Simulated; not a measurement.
# GaF, r2SCAN: a self-consistent calculation at fixed positions

Program: an electronic-structure code (development build), plane waves with its own PAW datasets. The cell is a known structure type with other elements put in, then strained and with its atoms displaced. It was generated, and needn't be a real material.

## Input

Lengths are in Å, energies in eV and positions fractional. Keys for the starting density, mixing and convergence are left out.

```yaml
crystal:
  lattice:
    - [-0.025231, 1.997951, 2.00773]
    - [2.065419, -0.101258, 2.083757]
    - [2.030638, 2.039197, -0.066478]
  atoms:
    - { symbol: Ga, position: [0.41768, 0.57228, 0.516414] }
    - { symbol: F, position: [0.066974, 0.00186, 0.945468] }
kpoints:
  mp_grid: { grid: [8, 7, 7], shift: [0.5, 0.0, 0.0] }
magnetization:
  spin_polarized: false
scf:
  occupations: { method: gaussian, width: 0.0508 }
  lower_state_search: "off"
hamiltonian:
  pseudopotentials: { kind: paw }
  xc: r2scan
basis:
  ecutwfc: 500
```

## Result

- Free energy: -4595.7591 eV per cell, -2297.8795 eV per atom (its zero depends on the PAW datasets)
- Energy extrapolated to zero smearing: -4595.7590 eV per cell
- Valence electrons: 20
- k-points at the start of the run: 196
- Spin: not polarised

Electrons near each atom are the smooth valence density's integral over a sphere (radii in Å: Ga 1.40, F 0.96). The spheres may overlap, only waves up to 11 Å⁻¹ are summed, and the values aren't ionic charges.

| Atom | Electrons |
|---|---|
| Ga 1 | 13.18 |
| F 2 | 6.97 |

Long-wave Fourier components of the smooth valence density, as its integral over the cell times exp(-iG·r), in electrons:

| h k l | d, Å | Re | Im |
|---|---|---|---|
| 0 1 0 | 2.470 | -2.59 | 3.45 |
| 0 0 1 | 2.416 | -3.54 | 2.33 |
| 1 0 0 | 2.353 | -2.62 | -5.63 |
| 1 1 1 | 2.315 | -3.20 | -0.09 |
| 1 1 0 | 2.075 | 11.0 | -1.37 |
| 1 0 1 | 2.065 | 10.7 | 2.49 |
| 0 1 1 | 2.060 | 10.0 | -2.32 |
| 0 1 -1 | 1.517 | 7.73 | -2.84 |
| 1 -1 0 | 1.480 | 5.41 | 3.28 |
| 1 2 1 | 1.464 | 7.20 | -2.74 |
| 1 0 -1 | 1.460 | 6.09 | 1.23 |
| 1 1 2 | 1.438 | 7.51 | -0.10 |
| 2 1 1 | 1.416 | 6.61 | 1.13 |
| 1 -1 1 | 1.280 | -0.88 | -3.55 |

This state isn't known to be the ground state.
